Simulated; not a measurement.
# Dy2Ag4In2, r2SCAN: a self-consistent calculation at fixed positions

Program: an electronic-structure code (development build), plane waves with its own PAW datasets. The cell is a crystal's, with a point defect. It was generated, and needn't be a real material.

## Input

Lengths are in Å, energies in eV and positions fractional. Keys for the starting density, mixing and convergence are left out.

```yaml
crystal:
  lattice:
    - [-3.409043, 0.002379, 3.405342]
    - [3.439142, 0.022864, 3.435441]
    - [0.020486, 6.742178, 0.025243]
  atoms:
    - { symbol: Dy, position: [0.008182, 0.005927, 0.025082] }
    - { symbol: Dy, position: [0.508702, 0.536579, 0.518671] }
    - { symbol: Ag, position: [0.999698, 0.515922, 0.259792] }
    - { symbol: In, position: [0.502785, 0.012347, 0.74709] }
    - { symbol: Ag, position: [0.995004, 0.486746, 0.774475] }
    - { symbol: Ag, position: [0.486172, 0.01704, 0.256011] }
    - { symbol: Ag, position: [0.993054, 0.010642, 0.508328] }
    - { symbol: In, position: [0.487754, 0.513276, 0.998562] }
kpoints:
  mp_grid: { grid: [4, 4, 3], shift: [0.5, 0.5, 0.5] }
magnetization:
  spin_polarized: false
scf:
  occupations: { method: gaussian, width: 0.1936 }
  lower_state_search: standard
hamiltonian:
  pseudopotentials: { kind: paw }
  xc: r2scan
basis:
  ecutwfc: 500
```

## Result

- Free energy: -62868.0008 eV per cell, -7858.5001 eV per atom (its zero depends on the PAW datasets)
- Energy extrapolated to zero smearing: -62867.7563 eV per cell
- Valence electrons: 142
- k-points at the start of the run: 24
- Spin: not polarised

Electrons near each atom are the smooth valence density's integral over a sphere (radii in Å: Dy 1.40, Ag 1.40, In 1.40). The spheres may overlap, only waves up to 11 Å⁻¹ are summed, and the values aren't ionic charges.

| Atom | Electrons |
|---|---|
| Dy 1 | 17.98 |
| Dy 2 | 17.97 |
| Ag 3 | 18.19 |
| In 4 | 11.70 |
| Ag 5 | 18.22 |
| Ag 6 | 18.21 |
| Ag 7 | 18.12 |
| In 8 | 11.59 |

Long-wave Fourier components of the smooth valence density, as its integral over the cell times exp(-iG·r), in electrons:

| h k l | d, Å | Re | Im |
|---|---|---|---|
| 0 0 1 | 6.742 | -5.30 | -5.80 |
| 0 1 0 | 4.861 | 0.45 | 0.66 |
| 1 0 0 | 4.819 | 11.7 | -0.72 |
| 0 1 1 | 3.961 | 4.30 | -11.1 |
| 0 1 -1 | 3.925 | 1.50 | 6.36 |
| 1 0 1 | 3.922 | 5.29 | -0.83 |
| 1 0 -1 | 3.918 | 9.52 | -4.79 |
| 1 -1 0 | 3.424 | -0.11 | 1.21 |
| 1 1 0 | 3.420 | -0.48 | -4.62 |
| 0 0 2 | 3.371 | -0.44 | -2.16 |
| 1 -1 -1 | 3.060 | -1.21 | -7.48 |
| 1 1 1 | 3.059 | -2.75 | 7.84 |
| 1 -1 1 | 3.046 | -9.90 | 2.88 |
| 1 1 -1 | 3.041 | -7.74 | -3.12 |

This state isn't known to be the ground state.
